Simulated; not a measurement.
# Sb4Ag2Y2, PBE: a self-consistent calculation at fixed positions

Program: an electronic-structure code (development build), plane waves with its own PAW datasets. The cell is a known structure type with other elements put in, at an estimated volume. It was generated, and needn't be a real material.

## Input

Lengths are in Å, energies in eV and positions fractional. Keys for the starting density, mixing and convergence are left out.

```yaml
crystal:
  lattice:
    - [4.155233, 0.0, 0.0]
    - [0.0, 4.196142, 0.0]
    - [0.0, 0.0, 10.875833]
  atoms:
    - { symbol: Sb, position: [0.25, 0.25, 0.1793] }
    - { symbol: Sb, position: [0.75, 0.75, 0.8207] }
    - { symbol: Ag, position: [0.25, 0.75, 0.0001] }
    - { symbol: Ag, position: [0.75, 0.25, 0.9999] }
    - { symbol: "Y", position: [0.25, 0.25, 0.7301] }
    - { symbol: "Y", position: [0.75, 0.75, 0.2699] }
    - { symbol: Sb, position: [0.25, 0.75, 0.4955] }
    - { symbol: Sb, position: [0.75, 0.25, 0.5045] }
kpoints:
  mp_grid: { grid: [4, 4, 2], shift: [0.5, 0.0, 0.5] }
magnetization:
  spin_polarized: false
scf:
  occupations: { method: fermi_dirac }
  lower_state_search: "off"
hamiltonian:
  pseudopotentials: { kind: paw }
  xc: pbe
basis:
  ecutwfc: 420
```

## Result

- Free energy: -48821.1663 eV per cell, -6102.6458 eV per atom (its zero depends on the PAW datasets)
- Energy extrapolated to zero smearing: -48821.1320 eV per cell
- Valence electrons: 120
- k-points at the start of the run: 6
- Spin: not polarised

Electrons near each atom are the smooth valence density's integral over a sphere (radii in Å: Sb 1.40, Ag 1.40, Y 1.40). The spheres may overlap, only waves up to 11 Å⁻¹ are summed, and the values aren't ionic charges.

| Atom | Electrons |
|---|---|
| Sb 1 | 13.27 |
| Sb 2 | 13.27 |
| Ag 3 | 18.12 |
| Ag 4 | 18.12 |
| Y 5 | 8.88 |
| Y 6 | 8.88 |
| Sb 7 | 13.21 |
| Sb 8 | 13.21 |

Long-wave Fourier components of the smooth valence density, as its integral over the cell times exp(-iG·r), in electrons:

| h k l | d, Å | Re | Im |
|---|---|---|---|
| 0 0 1 | 10.876 | 17.9 | 0.00 |
| 0 0 2 | 5.438 | 25.9 | 0.00 |
| 0 1 1 | 3.915 | -5.41 | 0.00 |
| 0 1 -1 | 3.915 | 5.41 | 0.00 |
| 1 0 1 | 3.882 | -6.64 | 0.00 |
| 1 0 -1 | 3.882 | 6.64 | 0.00 |
| 0 0 3 | 3.625 | -7.06 | 0.00 |
| 0 1 2 | 3.322 | -18.9 | 0.00 |
| 0 1 -2 | 3.322 | 18.9 | 0.00 |
| 1 0 2 | 3.302 | -16.7 | 0.00 |
| 1 0 -2 | 3.302 | 16.7 | 0.00 |
| 1 1 0 | 2.953 | 14.9 | 0.00 |
| 1 -1 0 | 2.953 | -14.9 | 0.00 |
| 1 1 1 | 2.849 | 1.19 | 0.00 |

This state isn't known to be the ground state.
